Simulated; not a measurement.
# CaSb2O6, PBE: a self-consistent calculation at fixed positions

Program: an electronic-structure code (development build), plane waves with its own PAW datasets. The cell matches entry 2009656 of the Crystallography Open Database, at 1.049 times its volume per atom.

## Input

Lengths are in Å, energies in eV and positions fractional. Keys for the starting density, mixing and convergence are left out.

```yaml
crystal:
  lattice:
    - [5.325334, 0.0, 0.0]
    - [-2.662667, 4.611878, 0.0]
    - [0.0, 0.0, 5.103398]
  atoms:
    - { symbol: Ca, position: [0.0, 0.0, 0.0] }
    - { symbol: Sb, position: [0.33333, 0.66667, 0.5] }
    - { symbol: Sb, position: [0.66667, 0.33333, 0.5] }
    - { symbol: O, position: [0.373, 0.0, 0.2899] }
    - { symbol: O, position: [0.0, 0.373, 0.2899] }
    - { symbol: O, position: [0.627, 0.627, 0.2899] }
    - { symbol: O, position: [0.0, 0.627, 0.7101] }
    - { symbol: O, position: [0.627, 0.0, 0.7101] }
    - { symbol: O, position: [0.373, 0.373, 0.7101] }
kpoints:
  mp_grid: { grid: [4, 4, 4], shift: [0.0, 0.0, 0.0] }
magnetization:
  spin_polarized: false
scf:
  occupations: { method: fermi_dirac, width: 0.1334 }
  lower_state_search: "off"
hamiltonian:
  pseudopotentials: { kind: paw }
  xc: pbe
basis:
  ecutwfc: 420
```

## Result

- Free energy: -18192.1250 eV per cell, -2021.3472 eV per atom (its zero depends on the PAW datasets)
- Energy extrapolated to zero smearing: -18192.1250 eV per cell
- Valence electrons: 76
- k-points at the start of the run: 13
- Spin: not polarised

Electrons near each atom are the smooth valence density's integral over a sphere (radii in Å: Ca 1.40, Sb 1.40, O 0.95). The spheres may overlap, only waves up to 11 Å⁻¹ are summed, and the values aren't ionic charges.

| Atom | Electrons |
|---|---|
| Ca 1 | 8.35 |
| Sb 2 | 13.96 |
| Sb 3 | 13.96 |
| O 4 | 5.76 |
| O 5 | 5.76 |
| O 6 | 5.76 |
| O 7 | 5.76 |
| O 8 | 5.76 |
| O 9 | 5.76 |

Long-wave Fourier components of the smooth valence density, as its integral over the cell times exp(-iG·r), in electrons:

| h k l | d, Å | Re | Im |
|---|---|---|---|
| 0 0 1 | 5.103 | -24.1 | 0.00 |
| 0 1 0 | 4.612 | -8.21 | 0.00 |
| 1 0 0 | 4.612 | -8.21 | 0.00 |
| 1 -1 0 | 4.612 | -8.21 | 0.00 |
| 0 1 1 | 3.422 | 16.6 | 0.00 |
| 0 1 -1 | 3.422 | 16.6 | 0.00 |
| 1 0 1 | 3.422 | 16.6 | 0.00 |
| 1 0 -1 | 3.422 | 16.6 | 0.00 |
| 1 -1 1 | 3.422 | 16.6 | 0.00 |
| 1 -1 -1 | 3.422 | 16.6 | 0.00 |
| 1 1 0 | 2.663 | 9.03 | 0.00 |
| 1 -2 0 | 2.663 | 9.03 | 0.00 |
| 2 -1 0 | 2.663 | 9.03 | 0.00 |
| 0 0 2 | 2.552 | -0.67 | 0.00 |

This state isn't known to be the ground state.
